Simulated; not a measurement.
# Ga3O6Cu3, a composed functional: a self-consistent calculation at fixed positions

Program: an electronic-structure code (development build), plane waves with its own PAW datasets. The cell is a slab in vacuum. It was generated, and needn't be a real material.

## Input

Lengths are in Å, energies in eV and positions fractional. Keys for the starting density, mixing and convergence are left out.

```yaml
crystal:
  lattice:
    - [5.935765, 0.0, 0.0]
    - [-1.722192, 5.141254, 0.0]
    - [0.0, 0.0, 20.26006322]
  atoms:
    - { symbol: Ga, position: [0.517493, 0.746047, 0.42998725] }
    - { symbol: Ga, position: [0.521919, 0.263563, 0.50444052] }
    - { symbol: Ga, position: [0.482176, 0.761538, 0.57082344] }
    - { symbol: O, position: [0.337643, 0.336872, 0.42520228] }
    - { symbol: O, position: [0.338138, 0.857352, 0.49783839] }
    - { symbol: O, position: [0.368689, 0.411445, 0.5678078] }
    - { symbol: O, position: [0.647733, 0.135917, 0.42260133] }
    - { symbol: O, position: [0.666605, 0.659397, 0.50995624] }
    - { symbol: O, position: [0.670075, 0.145025, 0.58045541] }
    - { symbol: Cu, position: [0.99838, 0.261872, 0.41954459] }
    - { symbol: Cu, position: [0.027309, 0.788648, 0.49408827] }
    - { symbol: Cu, position: [0.014969, 0.283792, 0.57209739] }
kpoints:
  mp_grid: { grid: [3, 4, 1], shift: [0.0, 0.5, 0.0] }
magnetization:
  spin_polarized: false
scf:
  occupations: { method: gaussian, width: 0.114 }
  lower_state_search: "off"
hamiltonian:
  pseudopotentials: { kind: paw }
  xc: { exchange: r2scan, correlation: pbesol }
efield:
  axis: 3
  dipole_correction: true
  amplitude: 0.001
basis:
  ecutwfc: 500
```

## Result

- Free energy: -34708.0666 eV per cell, -2892.3389 eV per atom (its zero depends on the PAW datasets)
- Energy extrapolated to zero smearing: -34708.0666 eV per cell
- Valence electrons: 132
- k-points at the start of the run: 6
- Spin: not polarised

Electrons near each atom are the smooth valence density's integral over a sphere (radii in Å: Ga 1.40, O 0.95, Cu 1.40). The spheres may overlap, only waves up to 11 Å⁻¹ are summed, and the values aren't ionic charges.

| Atom | Electrons |
|---|---|
| Ga 1 | 12.23 |
| Ga 2 | 12.66 |
| Ga 3 | 13.06 |
| O 4 | 5.61 |
| O 5 | 5.89 |
| O 6 | 5.78 |
| O 7 | 5.64 |
| O 8 | 5.82 |
| O 9 | 5.66 |
| Cu 10 | 18.52 |
| Cu 11 | 18.83 |
| Cu 12 | 18.48 |

Long-wave Fourier components of the smooth valence density, as its integral over the cell times exp(-iG·r), in electrons:

| h k l | d, Å | Re | Im |
|---|---|---|---|
| 0 0 1 | 20.260 | -122 | -1.01 |
| 0 0 2 | 10.130 | 93.2 | 1.34 |
| 0 0 3 | 6.753 | -54.8 | -0.62 |
| 1 0 0 | 5.628 | -0.41 | -2.27 |
| 1 0 1 | 5.423 | 1.21 | 0.46 |
| 1 0 -1 | 5.423 | 0.14 | 4.31 |
| 0 1 0 | 5.141 | -1.26 | -13.9 |
| 0 0 4 | 5.065 | 16.0 | -1.01 |
| 0 1 1 | 4.983 | -0.13 | 8.56 |
| 0 1 -1 | 4.983 | 1.94 | 11.8 |
| 1 0 2 | 4.920 | -2.34 | 0.61 |
| 1 0 -2 | 4.920 | -0.35 | -5.88 |
| 1 -1 0 | 4.591 | -3.31 | 28.6 |
| 0 1 2 | 4.585 | 1.40 | 2.80 |

This state isn't known to be the ground state.
